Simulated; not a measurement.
# NaZn4As3, a composed functional: a self-consistent calculation at fixed positions

Program: an electronic-structure code (development build), plane waves with its own PAW datasets. The cell is strained, with displaced atoms. It was generated, and needn't be a real material.

## Input

Lengths are in Å, energies in eV and positions fractional. Keys for the starting density, mixing and convergence are left out.

```yaml
crystal:
  lattice:
    - [2.058935, 3.677774, 0.022665]
    - [-2.184205, 3.750099, -0.041072]
    - [0.209198, -2.503876, 11.196832]
  atoms:
    - { symbol: Na, position: [0.484979, 0.482794, 0.494831] }
    - { symbol: Zn, position: [0.092863, 0.093248, 0.273345] }
    - { symbol: Zn, position: [0.856416, 0.008035, 0.730145] }
    - { symbol: Zn, position: [0.309244, 0.291597, 0.901004] }
    - { symbol: Zn, position: [0.670746, 0.701915, 0.077328] }
    - { symbol: As, position: [0.238711, 0.268052, 0.670749] }
    - { symbol: As, position: [0.815273, 0.804235, 0.326978] }
    - { symbol: As, position: [0.990748, 0.050778, 0.005903] }
kpoints:
  mp_grid: { grid: [4, 3, 1], shift: [0, 0, 0] }
magnetization:
  spin_polarized: false
scf:
  occupations: { method: fermi_dirac }
hamiltonian:
  pseudopotentials: { kind: paw }
  xc: { preset: r2scan0, exx: 0.245 }
basis:
  ecutwfc: 500
```

## Result

The hybrid ran on the mesh above. Its free energy and density were then corrected to a 5×5×2 mesh, by adding the change that an r2SCAN run showed between the two meshes.

- Free energy: -29378.6690 eV per cell, -3672.3336 eV per atom (its zero depends on the PAW datasets)
- Valence electrons: 102
- k-points at the start of the run: 7
- Spin: not polarised

Electrons near each atom are the smooth valence density's integral over a sphere (radii in Å: Na 1.40, Zn 1.40, As 1.40). The spheres may overlap, only waves up to 11 Å⁻¹ are summed, and the values aren't ionic charges.

| Atom | Electrons |
|---|---|
| Na 1 | 8.21 |
| Zn 2 | 11.19 |
| Zn 3 | 11.20 |
| Zn 4 | 11.07 |
| Zn 5 | 11.10 |
| As 6 | 14.18 |
| As 7 | 14.14 |
| As 8 | 14.19 |

Long-wave Fourier components of the smooth valence density, as its integral over the cell times exp(-iG·r), in electrons:

| h k l | d, Å | Re | Im |
|---|---|---|---|
| 0 0 1 | 11.187 | 8.59 | 0.43 |
| 0 0 2 | 5.593 | -4.86 | 1.09 |
| 0 0 3 | 3.729 | 32.8 | -2.08 |
| 0 1 0 | 3.702 | 18.1 | -10.7 |
| 1 1 -1 | 3.692 | 15.5 | -7.23 |
| 0 1 -1 | 3.670 | -13.9 | 2.16 |
| 1 1 0 | 3.621 | -5.87 | 4.05 |
| 1 0 0 | 3.618 | 15.1 | 0.72 |
| 1 0 -1 | 3.530 | -8.10 | 7.16 |
| 1 1 -2 | 3.400 | 25.2 | -6.60 |
| 0 1 1 | 3.378 | 32.6 | -4.05 |
| 1 0 1 | 3.360 | 22.2 | -3.26 |
| 0 1 -2 | 3.305 | -14.7 | 0.30 |
| 1 1 1 | 3.243 | -14.6 | -10.7 |

This state isn't known to be the ground state.
